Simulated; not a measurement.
# P2Li2Mg2Rh2, r2SCAN: a self-consistent calculation at fixed positions

Program: an electronic-structure code (development build), plane waves with its own PAW datasets. The cell is disordered. It was generated, and needn't be a real material.

## Input

Lengths are in Å, energies in eV and positions fractional. Keys for the starting density, mixing and convergence are left out.

```yaml
crystal:
  lattice:
    - [4.956055, -0.946566, 0.824806]
    - [-0.389666, 4.211528, -0.103227]
    - [0.199182, -0.570303, 6.061649]
  atoms:
    - { symbol: P, position: [0.714295, 0.391187, 0.222168] }
    - { symbol: P, position: [0.8444, 0.499448, 0.582736] }
    - { symbol: Li, position: [0.263721, 0.882332, 0.7372] }
    - { symbol: Li, position: [0.003145, 0.331664, 0.876017] }
    - { symbol: Mg, position: [0.194599, 0.71742, 0.199049] }
    - { symbol: Mg, position: [0.690106, 0.751615, 0.948942] }
    - { symbol: Rh, position: [0.267379, 0.313182, 0.470156] }
    - { symbol: Rh, position: [0.763689, 0.941654, 0.40844] }
kpoints:
  mp_grid: { grid: [4, 5, 3], shift: [0.5, 0.5, 0.0] }
magnetization:
  spin_polarized: false
scf:
  occupations: { method: fermi_dirac, width: 0.024 }
  lower_state_search: "off"
hamiltonian:
  pseudopotentials: { kind: paw }
  xc: r2scan
basis:
  ecutwfc: 500
```

## Result

- Free energy: -18613.2856 eV per cell, -2326.6607 eV per atom (its zero depends on the PAW datasets)
- Energy extrapolated to zero smearing: -18613.2822 eV per cell
- Valence electrons: 70
- k-points at the start of the run: 30
- Spin: not polarised

Electrons near each atom are the smooth valence density's integral over a sphere (radii in Å: P 1.39, Li 1.40, Mg 1.40, Rh 1.40). The spheres may overlap, only waves up to 11 Å⁻¹ are summed, and the values aren't ionic charges.

| Atom | Electrons |
|---|---|
| P 1 | 4.96 |
| P 2 | 4.88 |
| Li 3 | 2.85 |
| Li 4 | 3.20 |
| Mg 5 | 9.21 |
| Mg 6 | 9.17 |
| Rh 7 | 16.35 |
| Rh 8 | 16.49 |

Long-wave Fourier components of the smooth valence density, as its integral over the cell times exp(-iG·r), in electrons:

| h k l | d, Å | Re | Im |
|---|---|---|---|
| 0 0 1 | 5.943 | -17.2 | -14.2 |
| 1 0 0 | 4.827 | 2.77 | 3.53 |
| 1 0 1 | 4.140 | -2.49 | 4.11 |
| 0 1 0 | 4.056 | 0.95 | 6.23 |
| 1 -1 0 | 3.600 | 11.6 | 12.5 |
| 0 1 -1 | 3.458 | -7.87 | 17.5 |
| 1 0 -1 | 3.448 | 0.20 | 6.38 |
| 1 -1 1 | 3.389 | -7.35 | -4.89 |
| 0 1 1 | 3.251 | -1.10 | 12.2 |
| 0 0 2 | 2.972 | 11.6 | 12.9 |
| 1 -1 -1 | 2.841 | -12.6 | -8.93 |
| 1 1 0 | 2.771 | -11.6 | 10.6 |
| 1 0 2 | 2.769 | -15.4 | 4.65 |
| 1 1 1 | 2.572 | 18.0 | -18.5 |

This state isn't known to be the ground state.
